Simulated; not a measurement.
# In3Er3Pd3, PBE: a self-consistent calculation at fixed positions

Program: an electronic-structure code (development build), plane waves with its own PAW datasets. The cell is a known structure type with other elements put in, then strained and with its atoms displaced. It was generated, and needn't be a real material.

## Input

Lengths are in Å, energies in eV and positions fractional. Keys for the starting density, mixing and convergence are left out.

```yaml
crystal:
  lattice:
    - [3.746938, 6.580016, 0.015377]
    - [-4.005595, 6.729352, -0.022769]
    - [0.019901, -0.002227, 4.047089]
  atoms:
    - { symbol: In, position: [0.246239, 0.757612, 0.501344] }
    - { symbol: In, position: [0.753323, 0.002966, 0.507058] }
    - { symbol: In, position: [0.992902, 0.25385, 0.507703] }
    - { symbol: Er, position: [0.59718, 0.405475, 0.985217] }
    - { symbol: Er, position: [0.411494, 0.001822, 0.997704] }
    - { symbol: Er, position: [0.005805, 0.584761, 0.985972] }
    - { symbol: Pd, position: [0.331849, 0.339004, 0.500753] }
    - { symbol: Pd, position: [0.65678, 0.667442, 0.481869] }
    - { symbol: Pd, position: [0.990153, 0.998998, 0.999216] }
kpoints:
  mp_grid: { grid: [3, 3, 5], shift: [0.0, 0.0, 0.5] }
magnetization:
  spin_polarized: false
scf:
  occupations: { method: fermi_dirac }
  lower_state_search: "off"
hamiltonian:
  pseudopotentials: { kind: paw }
  xc: pbe
basis:
  ecutwfc: 420
```

## Result

- Free energy: -73977.1643 eV per cell, -8219.6849 eV per atom (its zero depends on the PAW datasets)
- Energy extrapolated to zero smearing: -73976.2882 eV per cell
- Valence electrons: 159
- k-points at the start of the run: 23
- Spin: not polarised

Electrons near each atom are the smooth valence density's integral over a sphere (radii in Å: In 1.40, Er 1.40, Pd 1.40). The spheres may overlap, only waves up to 11 Å⁻¹ are summed, and the values aren't ionic charges.

| Atom | Electrons |
|---|---|
| In 1 | 11.52 |
| In 2 | 11.54 |
| In 3 | 11.51 |
| Er 4 | 19.96 |
| Er 5 | 19.93 |
| Er 6 | 19.94 |
| Pd 7 | 17.26 |
| Pd 8 | 17.26 |
| Pd 9 | 17.39 |

Long-wave Fourier components of the smooth valence density, as its integral over the cell times exp(-iG·r), in electrons:

| h k l | d, Å | Re | Im |
|---|---|---|---|
| 0 1 0 | 6.811 | -2.43 | -1.04 |
| 1 1 0 | 6.651 | -0.57 | 0.68 |
| 1 0 0 | 6.585 | -2.13 | 1.09 |
| 0 0 1 | 4.047 | 8.76 | 2.82 |
| 1 2 0 | 3.914 | 12.5 | -13.4 |
| 1 -1 0 | 3.874 | 8.69 | -12.6 |
| 2 1 0 | 3.786 | 12.7 | 19.6 |
| 0 1 -1 | 3.493 | 4.96 | 0.10 |
| 0 1 1 | 3.465 | 8.54 | -2.01 |
| 1 0 1 | 3.460 | 7.28 | 2.36 |
| 1 1 -1 | 3.458 | 6.82 | 0.35 |
| 1 1 1 | 3.456 | 2.91 | 2.13 |
| 1 0 -1 | 3.436 | 6.69 | -0.17 |
| 0 2 0 | 3.405 | 21.5 | 2.03 |

This state isn't known to be the ground state.
